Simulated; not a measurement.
# ReCu2S4, a composed functional: a self-consistent calculation at fixed positions

Program: an electronic-structure code (development build), plane waves with its own PAW datasets. The cell is a known structure type with other elements put in, then strained and with its atoms displaced. It was generated, and needn't be a real material.

## Input

Lengths are in Å, energies in eV and positions fractional. Keys for the starting density, mixing and convergence are left out.

```yaml
crystal:
  lattice:
    - [-0.06579, 5.504569, -0.008529]
    - [5.460218, -0.06579, -0.012823]
    - [2.709072, 2.727276, -5.076232]
  atoms:
    - { symbol: Re, position: [0.977148, 0.00308, 0.989562] }
    - { symbol: Cu, position: [0.949111, 0.515393, 0.985936] }
    - { symbol: Cu, position: [0.499127, 0.965836, 0.021759] }
    - { symbol: S, position: [0.392255, 0.380645, 0.716045] }
    - { symbol: S, position: [0.61583, 0.090017, 0.23845] }
    - { symbol: S, position: [0.929748, 0.930718, 0.697594] }
    - { symbol: S, position: [0.146268, 0.639056, 0.206847] }
kpoints:
  mp_grid: { grid: [2, 2, 2], shift: [0, 0, 0] }
magnetization:
  spin_polarized: false
scf:
  occupations: { method: fermi_dirac }
hamiltonian:
  pseudopotentials: { kind: paw }
  xc:
    exchange: pbe
    correlation: pbe
    exx: { coeff: 0.111, omega: 0.302 }
basis:
  ecutwfc: 420
```

## Result

The hybrid ran on the mesh above. Its free energy and density were then corrected to a 4×4×4 mesh, by adding the change that a PBE run showed between the two meshes.

- Free energy: -27727.3874 eV per cell, -3961.0553 eV per atom (its zero depends on the PAW datasets)
- Valence electrons: 77
- k-points at the start of the run: 8
- Spin: not polarised

Electrons near each atom are the smooth valence density's integral over a sphere (radii in Å: Re 1.40, Cu 1.40, S 1.32). The spheres may overlap, only waves up to 11 Å⁻¹ are summed, and the values aren't ionic charges.

| Atom | Electrons |
|---|---|
| Re 1 | 13.96 |
| Cu 2 | 18.65 |
| Cu 3 | 19.10 |
| S 4 | 5.17 |
| S 5 | 5.66 |
| S 6 | 5.48 |
| S 7 | 5.44 |

Long-wave Fourier components of the smooth valence density, as its integral over the cell times exp(-iG·r), in electrons:

| h k l | d, Å | Re | Im |
|---|---|---|---|
| 0 0 1 | 5.066 | 44.8 | -0.15 |
| 1 0 1 | 4.842 | 10.4 | 11.6 |
| 1 0 0 | 4.829 | 10.5 | 5.39 |
| 0 1 1 | 4.815 | 12.5 | 2.41 |
| 0 1 0 | 4.796 | 12.7 | 4.89 |
| 1 -1 0 | 3.923 | -20.2 | -0.96 |
| 1 1 1 | 3.830 | -21.1 | -1.84 |
| 1 -1 -1 | 3.103 | -23.4 | -13.4 |
| 1 -1 1 | 3.100 | -20.2 | 10.5 |
| 1 1 2 | 3.063 | -17.6 | -12.9 |
| 1 1 0 | 3.047 | -18.5 | 4.49 |
| 1 0 2 | 2.882 | 5.95 | 12.3 |
| 0 1 2 | 2.878 | 7.50 | -0.93 |
| 1 0 -1 | 2.874 | 7.11 | 0.86 |

This state isn't known to be the ground state.
